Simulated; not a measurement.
# Sb2F6, PBE: a self-consistent calculation at fixed positions

Program: an electronic-structure code (development build), plane waves with its own PAW datasets. The cell is strained, with displaced atoms. It was generated, and needn't be a real material.

## Input

Lengths are in Å, energies in eV and positions fractional. Keys for the starting density, mixing and convergence are left out.

```yaml
crystal:
  lattice:
    - [2.497855, 3.754226, 0.001173]
    - [2.544748, -3.785341, -0.003865]
    - [0.003948, -0.004904, -7.289577]
  atoms:
    - { symbol: Sb, position: [0.218983, 0.782415, 0.751417] }
    - { symbol: Sb, position: [0.782718, 0.219344, 0.251587] }
    - { symbol: F, position: [0.593326, 0.714776, 0.746861] }
    - { symbol: F, position: [0.704653, 0.590798, 0.248203] }
    - { symbol: F, position: [0.035528, 0.449532, 0.930581] }
    - { symbol: F, position: [0.043683, 0.452413, 0.561241] }
    - { symbol: F, position: [0.440609, 0.034973, 0.064667] }
    - { symbol: F, position: [0.4504, 0.038238, 0.435998] }
kpoints:
  mp_grid: { grid: [4, 4, 3], shift: [0.0, 0.5, 0.5] }
magnetization:
  spin_polarized: false
scf:
  occupations: { method: fermi_dirac }
  lower_state_search: "off"
hamiltonian:
  pseudopotentials: { kind: paw }
  xc: pbe
basis:
  ecutwfc: 420
```

## Result

- Free energy: -17820.7068 eV per cell, -2227.5884 eV per atom (its zero depends on the PAW datasets)
- Energy extrapolated to zero smearing: -17820.7068 eV per cell
- Valence electrons: 72
- k-points at the start of the run: 24
- Spin: not polarised

Electrons near each atom are the smooth valence density's integral over a sphere (radii in Å: Sb 1.40, F 0.96). The spheres may overlap, only waves up to 11 Å⁻¹ are summed, and the values aren't ionic charges.

| Atom | Electrons |
|---|---|
| Sb 1 | 13.51 |
| Sb 2 | 13.39 |
| F 3 | 6.78 |
| F 4 | 6.76 |
| F 5 | 6.74 |
| F 6 | 6.72 |
| F 7 | 6.72 |
| F 8 | 6.73 |

Long-wave Fourier components of the smooth valence density, as the integral over the cell of the density times exp(-iG·r), in electrons:

| h k l | d, Å | Re | Im |
|---|---|---|---|
| 0 0 1 | 7.290 | -0.22 | 0.08 |
| 0 1 0 | 4.215 | -1.99 | 2.70 |
| 1 0 0 | 4.168 | -2.19 | 2.03 |
| 1 -1 0 | 3.770 | -30.1 | 0.04 |
| 0 1 1 | 3.652 | -21.6 | -5.04 |
| 0 1 -1 | 3.647 | 21.9 | 5.35 |
| 0 0 2 | 3.645 | -15.5 | 0.37 |
| 1 0 1 | 3.618 | 21.6 | 5.35 |
| 1 0 -1 | 3.618 | -21.3 | -5.74 |
| 1 -1 -1 | 3.350 | 5.22 | -0.30 |
| 1 -1 1 | 3.346 | -5.00 | -0.87 |
| 0 1 2 | 2.759 | 2.85 | -11.8 |
| 0 1 -2 | 2.755 | 1.81 | -11.4 |
| 1 0 2 | 2.744 | 2.29 | -11.3 |

This state isn't known to be the ground state.
